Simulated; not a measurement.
# MgPr, PBE: a self-consistent calculation at fixed positions

Program: an electronic-structure code (development build), plane waves with its own PAW datasets. The cell is a known structure type with other elements put in, at an estimated volume. It was generated, and needn't be a real material.

## Input

Lengths are in Å, energies in eV and positions fractional. Keys for the starting density, mixing and convergence are left out.

```yaml
crystal:
  lattice:
    - [3.844165, 0.0, 0.0]
    - [0.0, 3.844165, 0.0]
    - [0.0, 0.0, 3.844165]
  atoms:
    - { symbol: Mg, position: [0.0, 0.0, 0.0] }
    - { symbol: Pr, position: [0.5, 0.5, 0.5] }
kpoints:
  mp_grid: { grid: [5, 5, 5], shift: [0.5, 0.5, 0.5] }
magnetization:
  spin_polarized: false
scf:
  occupations: { method: fermi_dirac }
  lower_state_search: "off"
hamiltonian:
  pseudopotentials: { kind: paw }
  xc: pbe
basis:
  ecutwfc: 420
```

## Result

- Free energy: -8857.8363 eV per cell, -4428.9182 eV per atom (its zero depends on the PAW datasets)
- Energy extrapolated to zero smearing: -8857.5993 eV per cell
- Valence electrons: 23
- k-points at the start of the run: 10
- Spin: not polarised

Electrons near each atom are the smooth valence density's integral over a sphere (radii in Å: Mg 1.40, Pr 1.40). The spheres may overlap, only waves up to 11 Å⁻¹ are summed, and the values aren't ionic charges.

| Atom | Electrons |
|---|---|
| Mg 1 | 8.98 |
| Pr 2 | 10.40 |

Long-wave Fourier components of the smooth valence density, as its integral over the cell times exp(-iG·r), in electrons:

| h k l | d, Å | Re | Im |
|---|---|---|---|
| 0 0 1 | 3.844 | 0.42 | 0.00 |
| 0 1 0 | 3.844 | 0.42 | 0.00 |
| 1 0 0 | 3.844 | 0.42 | 0.00 |
| 0 1 1 | 2.718 | 11.5 | 0.00 |
| 0 1 -1 | 2.718 | 11.5 | 0.00 |
| 1 0 1 | 2.718 | 11.5 | 0.00 |
| 1 0 -1 | 2.718 | 11.5 | 0.00 |
| 1 1 0 | 2.718 | 11.5 | 0.00 |
| 1 -1 0 | 2.718 | 11.5 | 0.00 |
| 1 1 1 | 2.219 | 2.76 | 0.00 |
| 1 1 -1 | 2.219 | 2.76 | 0.00 |
| 1 -1 1 | 2.219 | 2.76 | 0.00 |
| 1 -1 -1 | 2.219 | 2.76 | 0.00 |
| 0 0 2 | 1.922 | 7.82 | 0.00 |

This state isn't known to be the ground state.
